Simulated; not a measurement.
# La4Fe2O8, r2SCAN: a self-consistent calculation at fixed positions

Program: an electronic-structure code (development build), plane waves with its own PAW datasets. The cell is a known structure type with other elements put in, at an estimated volume. It was generated, and needn't be a real material.

## Input

Lengths are in Å, energies in eV and positions fractional. Keys for the starting density, mixing and convergence are left out.

```yaml
crystal:
  lattice:
    - [-5.28218447, 0.0, 0.0]
    - [0.0, -5.32955811, 0.0]
    - [2.64109174, 0.0, 6.49268494]
  atoms:
    - { symbol: La, position: [0.3615, 0.9932, 0.723] }
    - { symbol: La, position: [0.8615, 0.5068, 0.723] }
    - { symbol: La, position: [0.6385, 0.0068, 0.277] }
    - { symbol: La, position: [0.1385, 0.4932, 0.277] }
    - { symbol: Fe, position: [0.0, 0.0, 0.0] }
    - { symbol: Fe, position: [0.5, 0.5, 0.0] }
    - { symbol: O, position: [0.3169, 0.5327, 0.6338] }
    - { symbol: O, position: [0.8169, 0.9673, 0.6338] }
    - { symbol: O, position: [0.6831, 0.4673, 0.3662] }
    - { symbol: O, position: [0.1831, 0.0327, 0.3662] }
    - { symbol: O, position: [0.7566, 0.75, 0.0132] }
    - { symbol: O, position: [0.7434, 0.25, 0.9868] }
    - { symbol: O, position: [0.2434, 0.25, 0.9868] }
    - { symbol: O, position: [0.2566, 0.75, 0.0132] }
kpoints:
  mp_grid: { grid: [4, 4, 3], shift: [0.0, 0.0, 0.5] }
magnetization:
  spin_polarized: false
scf:
  occupations: { method: fermi_dirac, width: 0.0494 }
  lower_state_search: "off"
hamiltonian:
  pseudopotentials: { kind: paw }
  xc: r2scan
basis:
  ecutwfc: 500
```

## Result

- Free energy: -38597.3984 eV per cell, -2756.9570 eV per atom (its zero depends on the PAW datasets)
- Energy extrapolated to zero smearing: -38597.3910 eV per cell
- Valence electrons: 124
- k-points at the start of the run: 21
- Spin: not polarised

Electrons near each atom are the smooth valence density's integral over a sphere (radii in Å: La 1.40, Fe 1.40, O 0.95). The spheres may overlap, only waves up to 11 Å⁻¹ are summed, and the values aren't ionic charges.

| Atom | Electrons |
|---|---|
| La 1 | 8.24 |
| La 2 | 8.24 |
| La 3 | 8.24 |
| La 4 | 8.24 |
| Fe 5 | 16.76 |
| Fe 6 | 16.76 |
| O 7 | 5.67 |
| O 8 | 5.67 |
| O 9 | 5.67 |
| O 10 | 5.67 |
| O 11 | 5.84 |
| O 12 | 5.84 |
| O 13 | 5.84 |
| O 14 | 5.84 |

Long-wave Fourier components of the smooth valence density, as its integral over the cell times exp(-iG·r), in electrons:

| h k l | d, Å | Re | Im |
|---|---|---|---|
| 0 0 1 | 6.493 | 31.2 | 0.00 |
| 0 1 1 | 4.119 | -2.52 | 0.00 |
| 0 1 -1 | 4.119 | 2.52 | 0.00 |
| 1 1 0 | 3.604 | 19.3 | 0.00 |
| 1 1 -1 | 3.604 | 19.3 | 0.00 |
| 1 -1 0 | 3.604 | 19.3 | 0.00 |
| 1 -1 -1 | 3.604 | 19.3 | 0.00 |
| 0 0 2 | 3.246 | 23.4 | 0.00 |
| 1 1 1 | 2.835 | 18.3 | 0.00 |
| 1 1 -2 | 2.835 | 18.3 | 0.00 |
| 1 -1 1 | 2.835 | 18.3 | 0.00 |
| 1 -1 -2 | 2.835 | 18.3 | 0.00 |
| 0 1 2 | 2.772 | 6.65 | 0.00 |
| 0 1 -2 | 2.772 | -6.65 | 0.00 |

This state isn't known to be the ground state.
